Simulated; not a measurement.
# Ge2ThRu2, r2SCAN: a self-consistent calculation at fixed positions

Program: an electronic-structure code (development build), plane waves with its own PAW datasets. The cell is a known structure type with other elements put in, at an estimated volume. It was generated, and needn't be a real material.

## Input

Lengths are in Å, energies in eV and positions fractional. Keys for the starting density, mixing and convergence are left out.

```yaml
crystal:
  lattice:
    - [0.0, 4.309035, 0.0]
    - [4.309035, 0.0, 0.0]
    - [2.154517, 2.154517, -5.114814]
  atoms:
    - { symbol: Ge, position: [0.375, 0.375, 0.25] }
    - { symbol: Ge, position: [0.625, 0.625, 0.75] }
    - { symbol: Th, position: [0.0, 0.0, 0.0] }
    - { symbol: Ru, position: [0.75, 0.25, 0.5] }
    - { symbol: Ru, position: [0.25, 0.75, 0.5] }
kpoints:
  mp_grid: { grid: [5, 5, 4], shift: [0.5, 0.5, 0.5] }
magnetization:
  spin_polarized: false
scf:
  occupations: { method: fermi_dirac }
  lower_state_search: "off"
hamiltonian:
  pseudopotentials: { kind: paw }
  xc: r2scan
basis:
  ecutwfc: 500
```

## Result

- Free energy: -33635.3359 eV per cell, -6727.0672 eV per atom (its zero depends on the PAW datasets)
- Energy extrapolated to zero smearing: -33635.2926 eV per cell
- Valence electrons: 72
- k-points at the start of the run: 30
- Spin: not polarised

Electrons near each atom are the smooth valence density's integral over a sphere (radii in Å: Ge 1.40, Th 1.40, Ru 1.40). The spheres may overlap, only waves up to 11 Å⁻¹ are summed, and the values aren't ionic charges.

| Atom | Electrons |
|---|---|
| Ge 1 | 13.38 |
| Ge 2 | 13.38 |
| Th 3 | 8.42 |
| Ru 4 | 15.26 |
| Ru 5 | 15.26 |

Long-wave Fourier components of the smooth valence density, as its integral over the cell times exp(-iG·r), in electrons:

| h k l | d, Å | Re | Im |
|---|---|---|---|
| 0 0 1 | 5.115 | -19.0 | 0.00 |
| 0 1 0 | 3.971 | -9.73 | 0.00 |
| 0 1 1 | 3.971 | -9.73 | 0.00 |
| 1 0 0 | 3.971 | -9.73 | 0.00 |
| 1 0 1 | 3.971 | -9.73 | 0.00 |
| 1 1 1 | 3.047 | 3.71 | 0.00 |
| 1 -1 0 | 3.047 | 3.71 | 0.00 |
| 0 1 2 | 2.674 | 15.6 | 0.00 |
| 0 1 -1 | 2.674 | 15.6 | 0.00 |
| 1 0 2 | 2.674 | 15.6 | 0.00 |
| 1 0 -1 | 2.674 | 15.6 | 0.00 |
| 1 1 0 | 2.618 | 19.5 | 0.00 |
| 1 1 2 | 2.618 | 19.5 | 0.00 |
| 1 -1 1 | 2.618 | 19.5 | 0.00 |

This state isn't known to be the ground state.
